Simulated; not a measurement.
# TeTb, a composed functional: a self-consistent calculation at fixed positions

Program: an electronic-structure code (development build), plane waves with its own PAW datasets. The cell is a known structure type with other elements put in, at an estimated volume. It was generated, and needn't be a real material.

## Input

Lengths are in Å, energies in eV and positions fractional. Keys for the starting density, mixing and convergence are left out.

```yaml
crystal:
  lattice:
    - [0.0, 3.181644, 3.181644]
    - [3.181644, 0.0, 3.181644]
    - [3.181644, 3.181644, 0.0]
  atoms:
    - { symbol: Te, position: [0.5, 0.5, 0.5] }
    - { symbol: Tb, position: [0.0, 0.0, 0.0] }
kpoints:
  mp_grid: { grid: [5, 5, 5], shift: [0.0, 0.0, 0.0] }
magnetization:
  spin_polarized: false
scf:
  occupations: { method: fermi_dirac }
  lower_state_search: "off"
hamiltonian:
  pseudopotentials: { kind: paw }
  xc: { exchange: slater, correlation: lyp }
basis:
  ecutwfc: 420
```

## Result

- Free energy: -16412.4224 eV per cell, -8206.2112 eV per atom (its zero depends on the PAW datasets)
- Energy extrapolated to zero smearing: -16411.9903 eV per cell
- Valence electrons: 35
- k-points at the start of the run: 10
- Spin: not polarised

Electrons near each atom are the smooth valence density's integral over a sphere (radii in Å: Te 1.40, Tb 1.40). The spheres may overlap, only waves up to 11 Å⁻¹ are summed, and the values aren't ionic charges.

| Atom | Electrons |
|---|---|
| Te 1 | 14.22 |
| Tb 2 | 16.83 |

Long-wave Fourier components of the smooth valence density, as its integral over the cell times exp(-iG·r), in electrons:

| h k l | d, Å | Re | Im |
|---|---|---|---|
| 0 0 1 | 3.674 | 2.30 | 0.00 |
| 0 1 0 | 3.674 | 2.30 | 0.00 |
| 1 0 0 | 3.674 | 2.30 | 0.00 |
| 1 1 1 | 3.674 | 2.30 | 0.00 |
| 0 1 1 | 3.182 | 22.0 | 0.00 |
| 1 0 1 | 3.182 | 22.0 | 0.00 |
| 1 1 0 | 3.182 | 22.0 | 0.00 |
| 0 1 -1 | 2.250 | 15.9 | 0.00 |
| 1 0 -1 | 2.250 | 15.9 | 0.00 |
| 1 1 2 | 2.250 | 15.9 | 0.00 |
| 1 2 1 | 2.250 | 15.9 | 0.00 |
| 1 -1 0 | 2.250 | 15.9 | 0.00 |
| 2 1 1 | 2.250 | 15.9 | 0.00 |
| 0 1 2 | 1.919 | 1.76 | 0.00 |

This state isn't known to be the ground state.
